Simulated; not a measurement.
# SiNCH6Cl, PBE: a self-consistent calculation at fixed positions

Program: an electronic-structure code (development build), plane waves with its own PAW datasets. The system is an isolated atom, molecule or cluster in a periodic box.

## Input

Lengths are in Å, energies in eV and positions fractional. Keys for the starting density, mixing and convergence are left out.

```yaml
crystal:
  lattice:
    - [10.937061, 0.0, 0.0]
    - [0.0, 12.342517, 0.0]
    - [0.0, 0.0, 10.431196]
  atoms:
    - { symbol: Si, position: [0.451311923, 0.594567121, 0.478238871] }
    - { symbol: "N", position: [0.48320883, 0.459058756, 0.415218176] }
    - { symbol: C, position: [0.550471834, 0.404794091, 0.523400936] }
    - { symbol: H, position: [0.367223235, 0.58418589, 0.583765398] }
    - { symbol: H, position: [0.386519375, 0.654968433, 0.385031845] }
    - { symbol: Cl, position: [0.607357595, 0.674592886, 0.542083545] }
    - { symbol: H, position: [0.402551523, 0.41242071, 0.409338063] }
    - { symbol: H, position: [0.632776765, 0.451000018, 0.547528867] }
    - { symbol: H, position: [0.575961573, 0.325407114, 0.493458884] }
    - { symbol: H, position: [0.491581798, 0.399135994, 0.614968155] }
kpoints:
  mp_grid: { grid: [1, 1, 1], shift: [0.0, 0.0, 0.0] }
magnetization:
  spin_polarized: false
scf:
  occupations: { method: gaussian, width: 0.0683 }
  lower_state_search: "off"
hamiltonian:
  pseudopotentials: { kind: paw }
  xc: pbe
basis:
  ecutwfc: 420
```

## Result

- Free energy: -2447.8393 eV per cell, -244.7839 eV per atom (its zero depends on the PAW datasets)
- Energy extrapolated to zero smearing: -2447.8393 eV per cell
- Valence electrons: 26
- k-points at the start of the run: 1
- Spin: not polarised

Electrons near each atom are the smooth valence density's integral over a sphere (radii in Å: Si 1.40, N 1.02, C 1.06, H 0.66, Cl 1.28). The spheres may overlap, only waves up to 11 Å⁻¹ are summed, and the values aren't ionic charges.

| Atom | Electrons |
|---|---|
| Si 1 | 4.35 |
| N 2 | 5.25 |
| C 3 | 4.60 |
| H 4 | 0.76 |
| H 5 | 0.77 |
| Cl 6 | 6.27 |
| H 7 | 0.90 |
| H 8 | 0.88 |
| H 9 | 0.91 |
| H 10 | 0.81 |

Long-wave Fourier components of the smooth valence density, as its integral over the cell times exp(-iG·r), in electrons:

| h k l | d, Å | Re | Im |
|---|---|---|---|
| 0 1 0 | 12.342 | -18.4 | 3.75 |
| 1 0 0 | 10.937 | -21.8 | 3.06 |
| 0 0 1 | 10.431 | -22.7 | -0.48 |
| 1 1 0 | 8.186 | 14.5 | -3.01 |
| 1 -1 0 | 8.186 | 17.0 | 1.14 |
| 0 1 1 | 7.967 | 14.9 | -2.14 |
| 0 1 -1 | 7.967 | 17.1 | -4.48 |
| 1 0 1 | 7.548 | 17.0 | -2.28 |
| 1 0 -1 | 7.548 | 21.0 | -3.97 |
| 1 1 1 | 6.440 | -10.4 | 0.80 |
| 1 1 -1 | 6.440 | -14.5 | 5.09 |
| 1 -1 1 | 6.440 | -14.5 | -1.31 |
| 1 -1 -1 | 6.440 | -15.2 | -0.19 |
| 0 2 0 | 6.171 | 3.92 | -0.77 |

This state isn't known to be the ground state.
